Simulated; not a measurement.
# AuTiS2, revPBE0: a self-consistent calculation at fixed positions

Program: an electronic-structure code (development build), plane waves with its own PAW datasets. The cell is a known structure type with other elements put in, then strained and with its atoms displaced. It was generated, and needn't be a real material.

## Input

Lengths are in Å, energies in eV and positions fractional. Keys for the starting density, mixing and convergence are left out.

```yaml
crystal:
  lattice:
    - [1.841905, 3.126988, 0.011298]
    - [-1.830576, 3.120447, -0.009061]
    - [0.032533, -2.080175, 6.810076]
  atoms:
    - { symbol: Au, position: [0.014878, 0.990516, 0.999064] }
    - { symbol: Ti, position: [0.517107, 0.468228, 0.483065] }
    - { symbol: S, position: [0.797494, 0.73036, 0.24733] }
    - { symbol: S, position: [0.314038, 0.231899, 0.771707] }
kpoints:
  mp_grid: { grid: [4, 4, 2], shift: [0, 0, 0] }
magnetization:
  spin_polarized: false
scf:
  occupations: { method: fermi_dirac }
hamiltonian:
  pseudopotentials: { kind: paw }
  xc: revpbe0
basis:
  ecutwfc: 420
```

## Result

The hybrid ran on the mesh above. Its free energy and density were then corrected to a 6×6×3 mesh, by adding the change that a revPBE run showed between the two meshes.

- Free energy: -17468.6214 eV per cell, -4367.1553 eV per atom (its zero depends on the PAW datasets)
- Valence electrons: 43
- k-points at the start of the run: 20
- Spin: not polarised

Electrons near each atom are the smooth valence density's integral over a sphere (radii in Å: Au 1.40, Ti 1.40, S 1.32). The spheres may overlap, only waves up to 11 Å⁻¹ are summed, and the values aren't ionic charges.

| Atom | Electrons |
|---|---|
| Au 1 | 17.81 |
| Ti 2 | 10.37 |
| S 3 | 5.36 |
| S 4 | 5.30 |

Long-wave Fourier components of the smooth valence density, as its integral over the cell times exp(-iG·r), in electrons:

| h k l | d, Å | Re | Im |
|---|---|---|---|
| 0 0 1 | 6.811 | 7.45 | -1.03 |
| 0 0 2 | 3.405 | 14.3 | 2.60 |
| 1 0 0 | 3.138 | 4.57 | -0.26 |
| 0 1 0 | 3.119 | 4.92 | -0.72 |
| 1 1 -1 | 3.087 | 4.70 | -0.37 |
| 0 1 -1 | 3.027 | 13.8 | 0.36 |
| 1 0 -1 | 3.020 | 13.7 | -1.15 |
| 1 1 0 | 2.988 | 13.8 | 1.49 |
| 1 0 1 | 2.706 | 21.1 | -2.60 |
| 0 1 1 | 2.677 | 20.9 | 2.90 |
| 1 1 -2 | 2.664 | 20.9 | -1.70 |
| 0 1 -2 | 2.511 | 3.30 | 0.44 |
| 1 0 -2 | 2.493 | 3.69 | 0.94 |
| 1 1 1 | 2.482 | 3.40 | -1.38 |

This state isn't known to be the ground state.
